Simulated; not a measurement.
# DyAu2, a composed functional: a self-consistent calculation at fixed positions

Program: an electronic-structure code (development build), plane waves with its own PAW datasets. The cell matches entry 1510389 of the Crystallography Open Database, at 1.018 times its volume per atom.

## Input

Lengths are in Å, energies in eV and positions fractional. Keys for the starting density, mixing and convergence are left out.

```yaml
crystal:
  lattice:
    - [-1.85230761, 1.85230761, 4.49846134]
    - [1.85230761, -1.85230761, 4.49846134]
    - [1.85230761, 1.85230761, -4.49846134]
  atoms:
    - { symbol: Dy, position: [0.0, 0.0, 0.0] }
    - { symbol: Au, position: [0.33, 0.33, 0.0] }
    - { symbol: Au, position: [0.67, 0.67, 0.0] }
kpoints:
  mp_grid: { grid: [5, 5, 7], shift: [0.0, 0.0, 0.5] }
magnetization:
  spin_polarized: false
scf:
  occupations: { method: fermi_dirac }
  lower_state_search: "off"
hamiltonian:
  pseudopotentials: { kind: paw }
  xc:
    exchange: { pbe: { weight: 1.0, kappa: 1.182, mu: 0.1032 } }
    correlation: lda
basis:
  ecutwfc: 420
```

## Result

- Free energy: -36637.2567 eV per cell, -12212.4189 eV per atom (its zero depends on the PAW datasets)
- Energy extrapolated to zero smearing: -36636.8501 eV per cell
- Valence electrons: 58
- k-points at the start of the run: 54
- Spin: not polarised

Electrons near each atom are the smooth valence density's integral over a sphere (radii in Å: Dy 1.40, Au 1.40). The spheres may overlap, only waves up to 11 Å⁻¹ are summed, and the values aren't ionic charges.

| Atom | Electrons |
|---|---|
| Dy 1 | 17.98 |
| Au 2 | 17.91 |
| Au 3 | 17.91 |

Long-wave Fourier components of the smooth valence density, as its integral over the cell times exp(-iG·r), in electrons:

| h k l | d, Å | Re | Im |
|---|---|---|---|
| 1 1 -1 | 4.498 | -0.43 | 0.00 |
| 0 1 0 | 3.426 | 1.24 | 0.00 |
| 0 1 -1 | 3.426 | 1.24 | 0.00 |
| 1 0 0 | 3.426 | 1.24 | 0.00 |
| 1 0 -1 | 3.426 | 1.24 | 0.00 |
| 0 0 1 | 2.620 | 31.9 | 0.00 |
| 1 -1 0 | 2.620 | 31.9 | 0.00 |
| 1 2 -2 | 2.331 | 28.0 | 0.00 |
| 1 2 -1 | 2.331 | 28.0 | 0.00 |
| 2 1 -2 | 2.331 | 28.0 | 0.00 |
| 2 1 -1 | 2.331 | 28.0 | 0.00 |
| 0 2 -1 | 2.264 | 0.91 | 0.00 |
| 1 1 0 | 2.264 | 0.91 | 0.00 |
| 1 1 -2 | 2.264 | 0.91 | 0.00 |

This state isn't known to be the ground state.
